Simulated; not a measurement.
# TbBPd3, PBE: a self-consistent calculation at fixed positions

Program: an electronic-structure code (development build), plane waves with its own PAW datasets. The cell is disordered. It was generated, and needn't be a real material.

## Input

Lengths are in Å, energies in eV and positions fractional. Keys for the starting density, mixing and convergence are left out.

```yaml
crystal:
  lattice:
    - [4.324366, -0.804364, 0.038444]
    - [-0.702082, 3.985062, -0.318409]
    - [0.952457, -0.328464, 4.396531]
  atoms:
    - { symbol: Tb, position: [0.038534, 0.827701, 0.777168] }
    - { symbol: B, position: [0.472674, 0.564653, 0.634224] }
    - { symbol: Pd, position: [0.195145, 0.237244, 0.305398] }
    - { symbol: Pd, position: [0.673915, 0.16363, 0.624347] }
    - { symbol: Pd, position: [0.47997, 0.818489, 0.171519] }
kpoints:
  mp_grid: { grid: [5, 5, 4], shift: [0.5, 0.0, 0.0] }
magnetization:
  spin_polarized: false
scf:
  occupations: { method: fermi_dirac }
  lower_state_search: "off"
hamiltonian:
  pseudopotentials: { kind: paw }
  xc: pbe
basis:
  ecutwfc: 420
```

## Result

- Free energy: -31011.1386 eV per cell, -6202.2277 eV per atom (its zero depends on the PAW datasets)
- Energy extrapolated to zero smearing: -31010.7540 eV per cell
- Valence electrons: 76
- k-points at the start of the run: 51
- Spin: not polarised

Electrons near each atom are the smooth valence density's integral over a sphere (radii in Å: Tb 1.40, B 1.15, Pd 1.40). The spheres may overlap, only waves up to 11 Å⁻¹ are summed, and the values aren't ionic charges.

| Atom | Electrons |
|---|---|
| Tb 1 | 17.35 |
| B 2 | 2.92 |
| Pd 3 | 17.90 |
| Pd 4 | 17.92 |
| Pd 5 | 17.79 |

Long-wave Fourier components of the smooth valence density, as its integral over the cell times exp(-iG·r), in electrons:

| h k l | d, Å | Re | Im |
|---|---|---|---|
| 0 0 1 | 4.361 | -7.27 | -0.20 |
| 1 0 0 | 4.053 | -3.86 | -6.22 |
| 0 1 0 | 3.777 | 18.4 | -0.03 |
| 1 -1 0 | 3.354 | -2.69 | 3.44 |
| 1 0 1 | 3.276 | -17.2 | 8.74 |
| 1 -1 1 | 3.052 | 23.1 | -9.04 |
| 0 1 -1 | 3.032 | 4.67 | 14.0 |
| 1 0 -1 | 2.735 | 14.4 | -16.2 |
| 0 1 1 | 2.706 | -5.28 | 19.3 |
| 1 1 0 | 2.404 | 0.72 | 2.03 |
| 1 -1 -1 | 2.386 | -16.5 | 8.51 |
| 0 0 2 | 2.181 | -19.2 | -7.73 |
| 1 1 1 | 2.136 | -21.9 | 11.7 |
| 2 -1 1 | 2.096 | 0.62 | -3.34 |

This state isn't known to be the ground state.
